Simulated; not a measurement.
# NiO6Ca3, PBE: a self-consistent calculation at fixed positions

Program: an electronic-structure code (development build), plane waves with its own PAW datasets. The cell is a known structure type with other elements put in, then strained and with its atoms displaced. It was generated, and needn't be a real material.

## Input

Lengths are in Å, energies in eV and positions fractional. Keys for the starting density, mixing and convergence are left out.

```yaml
crystal:
  lattice:
    - [0.019402, 3.958662, 3.911072]
    - [3.90882, 0.031158, 3.899316]
    - [3.960207, 3.998293, -0.020229]
  atoms:
    - { symbol: Ni, position: [0.483749, 0.52051, 0.495978] }
    - { symbol: O, position: [0.735393, 0.261692, 0.263231] }
    - { symbol: O, position: [0.267434, 0.726616, 0.266341] }
    - { symbol: O, position: [0.274918, 0.743718, 0.711902] }
    - { symbol: O, position: [0.746286, 0.253056, 0.736372] }
    - { symbol: O, position: [0.261736, 0.276072, 0.733746] }
    - { symbol: O, position: [0.736392, 0.72912, 0.256503] }
    - { symbol: Ca, position: [0.244522, 0.25445, 0.249138] }
    - { symbol: Ca, position: [0.73565, 0.761281, 0.754322] }
    - { symbol: Ca, position: [0.00642, 0.005218, 0.005785] }
kpoints:
  mp_grid: { grid: [4, 4, 4], shift: [0.5, 0.0, 0.5] }
magnetization:
  spin_polarized: false
scf:
  occupations: { method: fermi_dirac }
  lower_state_search: "off"
hamiltonian:
  pseudopotentials: { kind: paw }
  xc: pbe
basis:
  ecutwfc: 420
```

## Result

- Free energy: -14696.9452 eV per cell, -1469.6945 eV per atom (its zero depends on the PAW datasets)
- Energy extrapolated to zero smearing: -14696.7725 eV per cell
- Valence electrons: 84
- k-points at the start of the run: 32
- Spin: not polarised

Electrons near each atom are the smooth valence density's integral over a sphere (radii in Å: Ni 1.38, O 0.95, Ca 1.40). The spheres may overlap, only waves up to 11 Å⁻¹ are summed, and the values aren't ionic charges.

| Atom | Electrons |
|---|---|
| Ni 1 | 19.58 |
| O 2 | 5.59 |
| O 3 | 5.65 |
| O 4 | 5.65 |
| O 5 | 5.55 |
| O 6 | 5.62 |
| O 7 | 5.60 |
| Ca 8 | 8.30 |
| Ca 9 | 8.30 |
| Ca 10 | 9.45 |

Long-wave Fourier components of the smooth valence density, as its integral over the cell times exp(-iG·r), in electrons:

| h k l | d, Å | Re | Im |
|---|---|---|---|
| 0 0 1 | 4.585 | -11.2 | -0.82 |
| 1 1 1 | 4.554 | -11.6 | -0.89 |
| 1 0 0 | 4.525 | -11.1 | -1.81 |
| 0 1 0 | 4.506 | -10.5 | 1.66 |
| 1 0 1 | 3.962 | 18.5 | 2.03 |
| 0 1 1 | 3.924 | 18.6 | -1.08 |
| 1 1 0 | 3.915 | 18.7 | -1.26 |
| 1 1 2 | 2.814 | 20.6 | -1.08 |
| 0 1 -1 | 2.788 | 20.3 | -3.38 |
| 1 0 -1 | 2.783 | 20.5 | 2.57 |
| 2 1 1 | 2.782 | 20.3 | 1.18 |
| 1 -1 0 | 2.764 | 19.8 | 5.28 |
| 1 2 1 | 2.760 | 20.3 | -2.41 |
| 1 0 2 | 2.400 | -7.20 | -2.59 |

This state isn't known to be the ground state.
